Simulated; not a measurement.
# AlCu2Sc, PBE: a self-consistent calculation at fixed positions

Program: an electronic-structure code (development build), plane waves with its own PAW datasets. The cell is a known structure type with other elements put in, at an estimated volume. It was generated, and needn't be a real material.

## Input

Lengths are in Å, energies in eV and positions fractional. Keys for the starting density, mixing and convergence are left out.

```yaml
crystal:
  lattice:
    - [0.0, 3.105907, 3.105907]
    - [3.105907, 0.0, 3.105907]
    - [3.105907, 3.105907, 0.0]
  atoms:
    - { symbol: Al, position: [0.0, 0.0, 0.0] }
    - { symbol: Cu, position: [0.25, 0.25, 0.25] }
    - { symbol: Cu, position: [0.75, 0.75, 0.75] }
    - { symbol: Sc, position: [0.5, 0.5, 0.5] }
kpoints:
  mp_grid: { grid: [5, 5, 5], shift: [0.0, 0.0, 0.0] }
magnetization:
  spin_polarized: false
scf:
  occupations: { method: fermi_dirac, width: 0.0229 }
  lower_state_search: "off"
hamiltonian:
  pseudopotentials: { kind: paw }
  xc: pbe
basis:
  ecutwfc: 420
```

## Result

- Free energy: -15925.3476 eV per cell, -3981.3369 eV per atom (its zero depends on the PAW datasets)
- Energy extrapolated to zero smearing: -15925.3455 eV per cell
- Valence electrons: 52
- k-points at the start of the run: 10
- Spin: not polarised

Electrons near each atom are the smooth valence density's integral over a sphere (radii in Å: Al 1.40, Cu 1.40, Sc 1.40). The spheres may overlap, only waves up to 11 Å⁻¹ are summed, and the values aren't ionic charges.

| Atom | Electrons |
|---|---|
| Al 1 | 2.04 |
| Cu 2 | 18.71 |
| Cu 3 | 18.71 |
| Sc 4 | 9.59 |

Long-wave Fourier components of the smooth valence density, as its integral over the cell times exp(-iG·r), in electrons:

| h k l | d, Å | Re | Im |
|---|---|---|---|
| 0 0 1 | 3.586 | -6.32 | 0.00 |
| 0 1 0 | 3.586 | -6.32 | 0.00 |
| 1 0 0 | 3.586 | -6.32 | 0.00 |
| 1 1 1 | 3.586 | -6.32 | 0.00 |
| 0 1 1 | 3.106 | -22.5 | 0.00 |
| 1 0 1 | 3.106 | -22.5 | 0.00 |
| 1 1 0 | 3.106 | -22.5 | 0.00 |
| 0 1 -1 | 2.196 | 28.8 | 0.00 |
| 1 0 -1 | 2.196 | 28.8 | 0.00 |
| 1 1 2 | 2.196 | 28.8 | 0.00 |
| 1 2 1 | 2.196 | 28.8 | 0.00 |
| 1 -1 0 | 2.196 | 28.8 | 0.00 |
| 2 1 1 | 2.196 | 28.8 | 0.00 |
| 0 1 2 | 1.873 | -3.88 | 0.00 |

This state isn't known to be the ground state.
